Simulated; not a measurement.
# CaMg2As2P, PBE: a self-consistent calculation at fixed positions

Program: an electronic-structure code (development build), plane waves with its own PAW datasets. The cell is a crystal's, with a point defect. It was generated, and needn't be a real material.

## Input

Lengths are in Å, energies in eV and positions fractional. Keys for the starting density, mixing and convergence are left out.

```yaml
crystal:
  lattice:
    - [2.23253, 3.926918, -0.036342]
    - [-2.369156, 4.005799, -0.022047]
    - [-0.023485, -0.055382, 7.293612]
  atoms:
    - { symbol: Ca, position: [0.990579, 0.014445, 0.996661] }
    - { symbol: Mg, position: [0.308055, 0.360286, 0.653928] }
    - { symbol: Mg, position: [0.693428, 0.612463, 0.343539] }
    - { symbol: As, position: [0.344175, 0.340489, 0.250043] }
    - { symbol: As, position: [0.677457, 0.664836, 0.748131] }
    - { symbol: P, position: [0.082874, 0.912864, 0.459161] }
kpoints:
  mp_grid: { grid: [5, 5, 3], shift: [0.5, 0.5, 0.0] }
magnetization:
  spin_polarized: false
scf:
  occupations: { method: gaussian, width: 0.0561 }
  lower_state_search: "off"
hamiltonian:
  pseudopotentials: { kind: paw }
  xc: pbe
total_charge: 1
basis:
  ecutwfc: 420
```

## Result

- Free energy: -16142.5451 eV per cell, -2690.4242 eV per atom (its zero depends on the PAW datasets)
- Energy extrapolated to zero smearing: -16142.5417 eV per cell
- Valence electrons: 64
- k-points at the start of the run: 38
- Spin: not polarised

Electrons near each atom are the smooth valence density's integral over a sphere (radii in Å: Ca 1.40, Mg 1.40, As 1.40, P 1.39). The spheres may overlap, only waves up to 11 Å⁻¹ are summed, and the values aren't ionic charges.

| Atom | Electrons |
|---|---|
| Ca 1 | 8.29 |
| Mg 2 | 8.88 |
| Mg 3 | 8.99 |
| As 4 | 13.90 |
| As 5 | 13.92 |
| P 6 | 4.14 |

Long-wave Fourier components of the smooth valence density, as its integral over the cell times exp(-iG·r), in electrons:

| h k l | d, Å | Re | Im |
|---|---|---|---|
| 0 0 1 | 7.293 | -5.84 | -0.92 |
| 0 1 0 | 4.039 | -14.4 | 0.18 |
| 1 1 0 | 3.964 | -8.13 | 0.23 |
| 1 0 0 | 3.920 | -8.10 | -0.10 |
| 0 0 2 | 3.646 | -19.7 | 1.18 |
| 0 1 -1 | 3.536 | 20.0 | -2.05 |
| 0 1 1 | 3.531 | 0.56 | -0.59 |
| 1 1 -1 | 3.505 | -0.45 | 3.09 |
| 1 0 -1 | 3.472 | 15.0 | 0.57 |
| 1 1 1 | 3.461 | 15.6 | -2.98 |
| 1 0 1 | 3.434 | -0.32 | 2.28 |
| 0 1 -2 | 2.709 | 28.4 | -0.05 |
| 0 1 2 | 2.704 | 10.3 | 0.41 |
| 1 1 -2 | 2.704 | 5.90 | -2.41 |

This state isn't known to be the ground state.
